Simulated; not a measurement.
# Ba2Sb4, r2SCAN: a self-consistent calculation at fixed positions

Program: an electronic-structure code (development build), plane waves with its own PAW datasets. The cell is strained, with displaced atoms. It was generated, and needn't be a real material.

## Input

Lengths are in Å, energies in eV and positions fractional. Keys for the starting density, mixing and convergence are left out.

```yaml
crystal:
  lattice:
    - [5.139195, 0.050944, -0.025482]
    - [0.042874, 4.273202, 0.035745]
    - [-1.920919, 0.057219, 9.505727]
  atoms:
    - { symbol: Ba, position: [0.432286, 0.26752, 0.273519] }
    - { symbol: Ba, position: [0.578018, 0.77691, 0.727914] }
    - { symbol: Sb, position: [0.853252, 0.262965, 0.011632] }
    - { symbol: Sb, position: [0.177153, 0.741869, 0.978386] }
    - { symbol: Sb, position: [0.038915, 0.256881, 0.604916] }
    - { symbol: Sb, position: [0.951008, 0.756495, 0.39322] }
kpoints:
  mp_grid: { grid: [4, 4, 2], shift: [0.5, 0.5, 0.5] }
magnetization:
  spin_polarized: false
scf:
  occupations: { method: methfessel_paxton, width: 0.0195 }
  lower_state_search: "off"
hamiltonian:
  pseudopotentials: { kind: paw }
  xc: r2scan
basis:
  ecutwfc: 500
```

## Result

- Free energy: -37930.4881 eV per cell, -6321.7480 eV per atom (its zero depends on the PAW datasets)
- Energy extrapolated to zero smearing: -37930.4881 eV per cell
- Valence electrons: 80
- k-points at the start of the run: 16
- Spin: not polarised

Electrons near each atom are the smooth valence density's integral over a sphere (radii in Å: Ba 1.40, Sb 1.40). The spheres may overlap, only waves up to 11 Å⁻¹ are summed, and the values aren't ionic charges.

| Atom | Electrons |
|---|---|
| Ba 1 | 7.38 |
| Ba 2 | 7.38 |
| Sb 3 | 13.19 |
| Sb 4 | 13.19 |
| Sb 5 | 13.12 |
| Sb 6 | 13.12 |

Long-wave Fourier components of the smooth valence density, as the integral over the cell of the density times exp(-iG·r), in electrons:

| h k l | d, Å | Re | Im |
|---|---|---|---|
| 0 0 1 | 9.495 | 3.35 | 0.76 |
| 1 0 0 | 5.031 | 24.4 | -0.09 |
| 1 0 -1 | 4.874 | -4.70 | -2.08 |
| 0 0 2 | 4.748 | 16.8 | 1.62 |
| 0 1 0 | 4.272 | -1.20 | -0.01 |
| 1 0 1 | 4.113 | -2.83 | -1.24 |
| 0 1 1 | 3.920 | -0.18 | 0.90 |
| 0 1 -1 | 3.872 | -2.77 | -0.72 |
| 1 0 -2 | 3.867 | 24.8 | -1.09 |
| 1 1 0 | 3.294 | 6.78 | -1.06 |
| 1 1 -1 | 3.235 | 3.18 | -1.21 |
| 1 -1 0 | 3.220 | -8.49 | 2.07 |
| 0 1 2 | 3.202 | -21.6 | 0.02 |
| 1 -1 -1 | 3.191 | -4.05 | 3.15 |

This state isn't known to be the ground state.
